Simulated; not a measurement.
# Li2S2O6F2, PBE: a self-consistent calculation at fixed positions

Program: an electronic-structure code (development build), plane waves with its own PAW datasets. The cell matches entry 2106468 of the Crystallography Open Database, at 0.977 times its volume per atom.

## Input

Lengths are in Å, energies in eV and positions fractional. Keys for the starting density, mixing and convergence are left out.

```yaml
crystal:
  lattice:
    - [4.236298, 3.779929, 0.0]
    - [4.236298, -3.779929, 0.0]
    - [0.0, 0.0, -4.940694]
  atoms:
    - { symbol: Li, position: [0.1947, 0.8053, 0.0] }
    - { symbol: Li, position: [0.8053, 0.1947, 0.0] }
    - { symbol: S, position: [0.2913, 0.2913, 0.7285] }
    - { symbol: S, position: [0.7087, 0.7087, 0.2715] }
    - { symbol: O, position: [0.5323, 0.2129, 0.7792] }
    - { symbol: O, position: [0.7871, 0.4677, 0.2208] }
    - { symbol: O, position: [0.4677, 0.7871, 0.2208] }
    - { symbol: O, position: [0.2129, 0.5323, 0.7792] }
    - { symbol: F, position: [0.2744, 0.2744, 0.4173] }
    - { symbol: F, position: [0.7256, 0.7256, 0.5827] }
    - { symbol: O, position: [0.131, 0.131, 0.8278] }
    - { symbol: O, position: [0.869, 0.869, 0.1722] }
kpoints:
  mp_grid: { grid: [3, 3, 4], shift: [0.0, 0.0, 0.5] }
magnetization:
  spin_polarized: false
scf:
  occupations: { method: fermi_dirac }
  lower_state_search: "off"
hamiltonian:
  pseudopotentials: { kind: paw }
  xc: pbe
basis:
  ecutwfc: 420
```

## Result

- Free energy: -7235.6232 eV per cell, -602.9686 eV per atom (its zero depends on the PAW datasets)
- Energy extrapolated to zero smearing: -7235.6232 eV per cell
- Valence electrons: 68
- k-points at the start of the run: 12
- Spin: not polarised

Electrons near each atom are the smooth valence density's integral over a sphere (radii in Å: Li 1.40, S 1.32, O 0.95, F 0.96). The spheres may overlap, only waves up to 11 Å⁻¹ are summed, and the values aren't ionic charges.

| Atom | Electrons |
|---|---|
| Li 1 | 3.49 |
| Li 2 | 3.49 |
| S 3 | 10.77 |
| S 4 | 10.77 |
| O 5 | 6.03 |
| O 6 | 6.03 |
| O 7 | 6.03 |
| O 8 | 6.03 |
| F 9 | 6.85 |
| F 10 | 6.85 |
| O 11 | 6.00 |
| O 12 | 6.00 |

Long-wave Fourier components of the smooth valence density, as its integral over the cell times exp(-iG·r), in electrons:

| h k l | d, Å | Re | Im |
|---|---|---|---|
| 0 1 0 | 5.641 | -3.35 | 0.00 |
| 1 0 0 | 5.641 | -3.35 | 0.00 |
| 0 0 1 | 4.941 | 1.62 | 0.00 |
| 1 1 0 | 4.236 | -14.8 | 0.00 |
| 1 -1 0 | 3.780 | 16.4 | 0.00 |
| 0 1 1 | 3.717 | 19.1 | 0.00 |
| 0 1 -1 | 3.717 | -9.15 | 0.00 |
| 1 0 1 | 3.717 | 19.1 | 0.00 |
| 1 0 -1 | 3.717 | -9.15 | 0.00 |
| 1 1 1 | 3.216 | 2.12 | 0.00 |
| 1 1 -1 | 3.216 | 24.1 | 0.00 |
| 1 -1 1 | 3.002 | -9.93 | 0.00 |
| 1 -1 -1 | 3.002 | -9.93 | 0.00 |
| 0 2 0 | 2.820 | -16.5 | 0.00 |

This state isn't known to be the ground state.
